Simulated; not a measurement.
# PbCsBr3Na2N4P2, a composed functional: a self-consistent calculation at fixed positions

Program: an electronic-structure code (development build), plane waves with its own PAW datasets. The cell is a stack of two films. It was generated, and needn't be a real material.

## Input

Lengths are in Å, energies in eV and positions fractional. Keys for the starting density, mixing and convergence are left out.

```yaml
crystal:
  lattice:
    - [5.323125, 0.054167, 0.126748]
    - [-0.073993, -5.402884, 0.043678]
    - [0.249523, -0.086918, 10.462405]
  atoms:
    - { symbol: Pb, position: [0.634511, 0.316457, 0.466828] }
    - { symbol: Cs, position: [0.137895, 0.816178, 0.155672] }
    - { symbol: Br, position: [0.146225, 0.326969, 0.456326] }
    - { symbol: Br, position: [0.676546, 0.305949, 0.147742] }
    - { symbol: Br, position: [0.633139, 0.813719, 0.457382] }
    - { symbol: Na, position: [0.903248, 0.618901, 0.769238] }
    - { symbol: Na, position: [0.913338, 0.125898, 0.923046] }
    - { symbol: "N", position: [0.443875, 0.320648, 0.883495] }
    - { symbol: "N", position: [0.478923, 0.829327, 0.807961] }
    - { symbol: "N", position: [0.586177, 0.188698, 0.662871] }
    - { symbol: "N", position: [0.094469, 0.196856, 0.737385] }
    - { symbol: P, position: [0.384441, 0.1644, 0.773708] }
    - { symbol: P, position: [0.396801, 0.651863, 0.928381] }
kpoints:
  mp_grid: { grid: [4, 4, 2], shift: [0.0, 0.5, 0.5] }
magnetization:
  spin_polarized: false
scf:
  occupations: { method: fermi_dirac }
  lower_state_search: "off"
hamiltonian:
  pseudopotentials: { kind: paw }
  xc: { exchange: { b88: 0.52, rpw86: 0.48 }, correlation: lda }
basis:
  ecutwfc: 420
```

## Result

- Free energy: -32513.8187 eV per cell, -2501.0630 eV per atom (its zero depends on the PAW datasets)
- Energy extrapolated to zero smearing: -32513.7172 eV per cell
- Valence electrons: 92
- k-points at the start of the run: 16
- Spin: not polarised

Electrons near each atom are the smooth valence density's integral over a sphere (radii in Å: Pb 1.40, Cs 1.40, Br 1.40, Na 1.40, N 1.02, P 1.39). The spheres may overlap, only waves up to 11 Å⁻¹ are summed, and the values aren't ionic charges.

| Atom | Electrons |
|---|---|
| Pb 1 | 12.11 |
| Cs 2 | 6.73 |
| Br 3 | 6.18 |
| Br 4 | 6.11 |
| Br 5 | 6.17 |
| Na 6 | 8.17 |
| Na 7 | 8.39 |
| N 8 | 5.27 |
| N 9 | 5.03 |
| N 10 | 5.09 |
| N 11 | 4.91 |
| P 12 | 8.06 |
| P 13 | 5.44 |

Long-wave Fourier components of the smooth valence density, as its integral over the cell times exp(-iG·r), in electrons:

| h k l | d, Å | Re | Im |
|---|---|---|---|
| 0 0 1 | 10.452 | -1.23 | 17.8 |
| 0 1 0 | 5.401 | -1.34 | -18.6 |
| 1 0 0 | 5.317 | -7.19 | 9.99 |
| 0 0 2 | 5.226 | 1.50 | 13.8 |
| 1 0 1 | 4.834 | 9.10 | -7.75 |
| 0 1 1 | 4.832 | 9.89 | 9.59 |
| 0 1 -1 | 4.765 | 1.49 | 5.75 |
| 1 0 -1 | 4.650 | 8.10 | -7.17 |
| 1 -1 0 | 3.836 | -4.10 | -7.12 |
| 1 0 2 | 3.820 | -8.66 | 3.46 |
| 0 1 2 | 3.789 | 1.21 | -11.4 |
| 1 1 0 | 3.744 | 7.63 | 1.90 |
| 0 1 -2 | 3.724 | -4.28 | -7.76 |
| 1 0 -2 | 3.641 | -5.93 | 8.70 |

This state isn't known to be the ground state.
